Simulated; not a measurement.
# Mg2S2O8, a composed functional: a self-consistent calculation at fixed positions

Program: an electronic-structure code (development build), plane waves with its own PAW datasets. The cell matches entry 2300129 of the Crystallography Open Database, at 1.042 times its volume per atom.

## Input

Lengths are in Å, energies in eV and positions fractional. Keys for the starting density, mixing and convergence are left out.

```yaml
crystal:
  lattice:
    - [2.619984, 3.988204, 0.0]
    - [2.619984, -3.988204, 0.0]
    - [0.0, 0.0, -6.556007]
  atoms:
    - { symbol: Mg, position: [0.0, 0.0, 0.0] }
    - { symbol: Mg, position: [0.0, 0.0, 0.5] }
    - { symbol: S, position: [0.35104, 0.64896, 0.75] }
    - { symbol: S, position: [0.64896, 0.35104, 0.25] }
    - { symbol: O, position: [0.24966, 0.75034, 0.93736] }
    - { symbol: O, position: [0.75034, 0.24966, 0.43736] }
    - { symbol: O, position: [0.75034, 0.24966, 0.06264] }
    - { symbol: O, position: [0.24966, 0.75034, 0.56264] }
    - { symbol: O, position: [0.69639, 0.77147, 0.75] }
    - { symbol: O, position: [0.30361, 0.22853, 0.25] }
    - { symbol: O, position: [0.77147, 0.69639, 0.25] }
    - { symbol: O, position: [0.22853, 0.30361, 0.75] }
kpoints:
  mp_grid: { grid: [4, 4, 3], shift: [0.5, 0.5, 0.0] }
magnetization:
  spin_polarized: false
scf:
  occupations: { method: fermi_dirac }
  lower_state_search: "off"
hamiltonian:
  pseudopotentials: { kind: paw }
  xc: { exchange: r2scan, correlation: pbe }
total_charge: -1
basis:
  ecutwfc: 500
```

## Result

- Free energy: -10206.6627 eV per cell, -850.5552 eV per atom (its zero depends on the PAW datasets)
- Energy extrapolated to zero smearing: -10206.6288 eV per cell
- Valence electrons: 81
- k-points at the start of the run: 12
- Spin: not polarised

Electrons near each atom are the smooth valence density's integral over a sphere (radii in Å: Mg 1.40, S 1.32, O 0.95). The spheres may overlap, only waves up to 11 Å⁻¹ are summed, and the values aren't ionic charges.

| Atom | Electrons |
|---|---|
| Mg 1 | 9.43 |
| Mg 2 | 9.43 |
| S 3 | 9.96 |
| S 4 | 9.96 |
| O 5 | 6.05 |
| O 6 | 6.05 |
| O 7 | 6.05 |
| O 8 | 6.05 |
| O 9 | 6.01 |
| O 10 | 6.01 |
| O 11 | 6.01 |
| O 12 | 6.01 |

Long-wave Fourier components of the smooth valence density, as its integral over the cell times exp(-iG·r), in electrons:

| h k l | d, Å | Re | Im |
|---|---|---|---|
| 1 0 0 | 4.380 | 9.84 | 0.00 |
| 0 1 0 | 4.380 | 9.84 | 0.00 |
| 1 -1 0 | 3.988 | 11.4 | 0.00 |
| 1 0 1 | 3.642 | 12.8 | 0.00 |
| 1 0 -1 | 3.642 | -12.8 | 0.00 |
| 0 1 1 | 3.642 | -12.8 | 0.00 |
| 0 1 -1 | 3.642 | 12.8 | 0.00 |
| 1 -1 1 | 3.407 | -13.8 | 0.00 |
| 1 -1 -1 | 3.407 | 13.8 | 0.00 |
| 0 0 2 | 3.278 | 3.97 | 0.00 |
| 0 1 2 | 2.624 | 17.0 | 0.00 |
| 0 1 -2 | 2.624 | 17.0 | 0.00 |
| 1 0 2 | 2.624 | 17.0 | 0.00 |
| 1 0 -2 | 2.624 | 17.0 | 0.00 |

This state isn't known to be the ground state.
